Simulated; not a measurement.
# Na4Mg2Pb2, PBE: a self-consistent calculation at fixed positions

Program: an electronic-structure code (development build), plane waves with its own PAW datasets. The cell is a slab in vacuum. It was generated, and needn't be a real material.

## Input

Lengths are in Å, energies in eV and positions fractional. Keys for the starting density, mixing and convergence are left out.

```yaml
crystal:
  lattice:
    - [5.190379, 0.0, 0.0]
    - [-2.562645, -4.47547, 0.0]
    - [0.0, 0.0, 21.295086]
  atoms:
    - { symbol: Na, position: [0.663297, 0.348433, 0.283911] }
    - { symbol: Na, position: [0.315796, 0.654164, 0.040243] }
    - { symbol: Na, position: [0.640682, 0.324353, 0.451848] }
    - { symbol: Na, position: [0.351334, 0.675821, 0.210657] }
    - { symbol: Mg, position: [0.976232, 0.015992, 0.112615] }
    - { symbol: Mg, position: [0.980745, 0.94342, 0.376261] }
    - { symbol: Pb, position: [0.694343, 0.343874, 0.127395] }
    - { symbol: Pb, position: [0.321046, 0.670037, 0.366495] }
kpoints:
  mp_grid: { grid: [4, 4, 1], shift: [0.0, 0.0, 0.0] }
magnetization:
  spin_polarized: false
scf:
  occupations: { method: fermi_dirac }
  lower_state_search: "off"
hamiltonian:
  pseudopotentials: { kind: paw }
  xc: pbe
basis:
  ecutwfc: 420
```

## Result

- Free energy: -33606.1328 eV per cell, -4200.7666 eV per atom (its zero depends on the PAW datasets)
- Energy extrapolated to zero smearing: -33606.1058 eV per cell
- Valence electrons: 84
- k-points at the start of the run: 10
- Spin: not polarised

Electrons near each atom are the smooth valence density's integral over a sphere (radii in Å: Na 1.40, Mg 1.40, Pb 1.40). The spheres may overlap, only waves up to 11 Å⁻¹ are summed, and the values aren't ionic charges.

| Atom | Electrons |
|---|---|
| Na 1 | 8.24 |
| Na 2 | 8.19 |
| Na 3 | 8.20 |
| Na 4 | 8.23 |
| Mg 5 | 8.83 |
| Mg 6 | 8.83 |
| Pb 7 | 12.12 |
| Pb 8 | 12.12 |

Long-wave Fourier components of the smooth valence density, as its integral over the cell times exp(-iG·r), in electrons:

| h k l | d, Å | Re | Im |
|---|---|---|---|
| 0 0 1 | 21.295 | 1.28 | -55.9 |
| 0 0 2 | 10.648 | -1.01 | 0.24 |
| 0 0 3 | 7.098 | 2.70 | -29.8 |
| 0 0 4 | 5.324 | -22.8 | -2.76 |
| 1 0 0 | 4.504 | -8.03 | 1.93 |
| 1 -1 0 | 4.476 | -9.72 | -0.50 |
| 0 1 0 | 4.476 | -10.4 | 2.59 |
| 1 0 1 | 4.407 | 4.17 | 3.53 |
| 1 0 -1 | 4.407 | 0.28 | -6.99 |
| 1 -1 1 | 4.380 | -1.44 | 13.5 |
| 1 -1 -1 | 4.380 | -0.55 | 1.00 |
| 0 1 1 | 4.380 | 1.36 | 7.35 |
| 0 1 -1 | 4.380 | -2.86 | -6.21 |
| 0 0 5 | 4.259 | -0.74 | 4.17 |

This state isn't known to be the ground state.
